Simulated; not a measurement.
# Cr2Cl4, a composed functional: a self-consistent calculation at fixed positions

Program: an electronic-structure code (development build), plane waves with its own PAW datasets. The cell is strained, with displaced atoms. It was generated, and needn't be a real material.

## Input

Lengths are in Å, energies in eV and positions fractional. Keys for the starting density, mixing and convergence are left out.

```yaml
crystal:
  lattice:
    - [6.399958, 0.012679, -0.005632]
    - [0.011408, 5.754854, -0.003592]
    - [-0.00296, -0.002098, 3.368077]
  atoms:
    - { symbol: Cr, position: [0.004925, 0.00171, 0.005855], spin: 3.0 }
    - { symbol: Cr, position: [0.497743, 0.496242, 0.486863], spin: 3.0 }
    - { symbol: Cl, position: [0.352746, 0.282266, 0.992896] }
    - { symbol: Cl, position: [0.63711, 0.725847, 0.999079] }
    - { symbol: Cl, position: [0.865786, 0.225602, 0.514011] }
    - { symbol: Cl, position: [0.145862, 0.765801, 0.498052] }
kpoints:
  mp_grid: { grid: [2, 2, 3], shift: [0, 0, 0] }
magnetization:
  spin_polarized: true
scf:
  occupations: { method: fermi_dirac, width: 0.0256 }
  lower_state_search: full
hamiltonian:
  pseudopotentials: { kind: paw }
  xc: { exchange: pbesol, correlation: pbesol, exx: { coeff: 0.217 } }
basis:
  ecutwfc: 420
```

## Result

The hybrid ran on the mesh above. Its free energy and density were then corrected to a 3×3×5 mesh, by adding the change that a PBEsol run showed between the two meshes.

- Free energy: -10983.4992 eV per cell, -1830.5832 eV per atom (its zero depends on the PAW datasets)
- Valence electrons: 56
- k-points at the start of the run: 8
- Spin: collinear
- Total spin moment of the cell: about 0.0 μB

Electrons near each atom are the smooth valence density's integral over a sphere (radii in Å: Cr 1.40, Cl 1.28). The spheres may overlap, only waves up to 11 Å⁻¹ are summed, and the values aren't ionic charges. The spin moments are the program's own, from other spheres that don't overlap.

| Atom | Electrons | Spin moment, μB |
|---|---|---|
| Cr 1 | 13.28 | -3.30 |
| Cr 2 | 13.34 | 3.29 |
| Cl 3 | 6.36 | -0.02 |
| Cl 4 | 6.33 | -0.02 |
| Cl 5 | 6.35 | 0.02 |
| Cl 6 | 6.33 | 0.03 |

Long-wave Fourier components of the smooth valence density, as the integral over the cell of the density times exp(-iG·r), in electrons:

| h k l | d, Å | Re | Im |
|---|---|---|---|
| 1 0 0 | 6.400 | 0.12 | -1.08 |
| 0 1 0 | 5.755 | -0.59 | -0.31 |
| 1 1 0 | 4.288 | 24.1 | -0.17 |
| 1 -1 0 | 4.271 | 24.1 | 0.61 |
| 0 0 1 | 3.368 | 0.03 | -0.69 |
| 2 0 0 | 3.200 | 16.5 | -0.31 |
| 1 0 -1 | 2.983 | 9.96 | -0.63 |
| 1 0 1 | 2.978 | 9.61 | 0.39 |
| 0 1 -1 | 2.908 | 15.8 | -0.32 |
| 0 1 1 | 2.905 | 16.7 | 0.55 |
| 0 2 0 | 2.877 | 5.81 | 0.19 |
| 2 1 0 | 2.801 | 12.2 | -1.16 |
| 2 -1 0 | 2.792 | -12.0 | -0.37 |
| 1 1 -1 | 2.651 | -8.71 | 0.27 |

This state isn't known to be the ground state. The atoms' spin moments are those before the correction to the finer mesh.
